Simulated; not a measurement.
# O2Pt, PBE: a self-consistent calculation at fixed positions

Program: an electronic-structure code (development build), plane waves with its own PAW datasets. The cell matches entry 1537410 of the Crystallography Open Database, at 1.000 times its volume per atom.

## Input

Lengths are in Å, energies in eV and positions fractional. Keys for the starting density, mixing and convergence are left out.

```yaml
crystal:
  lattice:
    - [3.100293, 0.0, 0.0]
    - [-1.550147, 2.684934, 0.0]
    - [0.0, 0.0, 4.161393]
  atoms:
    - { symbol: O, position: [0.3333, 0.6667, 0.25] }
    - { symbol: O, position: [0.6667, 0.3333, 0.75] }
    - { symbol: Pt, position: [0.0, 0.0, 0.0] }
kpoints:
  mp_grid: { grid: [7, 7, 4], shift: [0.0, 0.0, 0.5] }
magnetization:
  spin_polarized: false
scf:
  occupations: { method: gaussian, width: 0.0193 }
  lower_state_search: "off"
hamiltonian:
  pseudopotentials: { kind: paw }
  xc: pbe
basis:
  ecutwfc: 420
```

## Result

- Free energy: -13654.1924 eV per cell, -4551.3975 eV per atom (its zero depends on the PAW datasets)
- Energy extrapolated to zero smearing: -13654.1924 eV per cell
- Valence electrons: 30
- k-points at the start of the run: 56
- Spin: not polarised

Electrons near each atom are the smooth valence density's integral over a sphere (radii in Å: O 0.95, Pt 1.40). The spheres may overlap, only waves up to 11 Å⁻¹ are summed, and the values aren't ionic charges.

| Atom | Electrons |
|---|---|
| O 1 | 5.59 |
| O 2 | 5.59 |
| Pt 3 | 17.26 |

Long-wave Fourier components of the smooth valence density, as its integral over the cell times exp(-iG·r), in electrons:

| h k l | d, Å | Re | Im |
|---|---|---|---|
| 0 0 1 | 4.161 | 13.3 | 0.00 |
| 0 1 0 | 2.685 | 5.56 | 0.00 |
| 1 0 0 | 2.685 | 5.56 | 0.00 |
| 1 -1 0 | 2.685 | 5.55 | 0.00 |
| 0 1 1 | 2.256 | 13.7 | 0.00 |
| 0 1 -1 | 2.256 | 1.82 | 0.00 |
| 1 0 1 | 2.256 | 1.82 | 0.00 |
| 1 0 -1 | 2.256 | 13.7 | 0.00 |
| 1 -1 1 | 2.256 | 13.7 | 0.00 |
| 1 -1 -1 | 2.256 | 1.83 | 0.00 |
| 0 0 2 | 2.081 | 0.69 | 0.00 |
| 0 1 2 | 1.645 | 6.29 | 0.00 |
| 0 1 -2 | 1.645 | 6.45 | 0.00 |
| 1 0 2 | 1.645 | 6.45 | 0.00 |

This state isn't known to be the ground state.
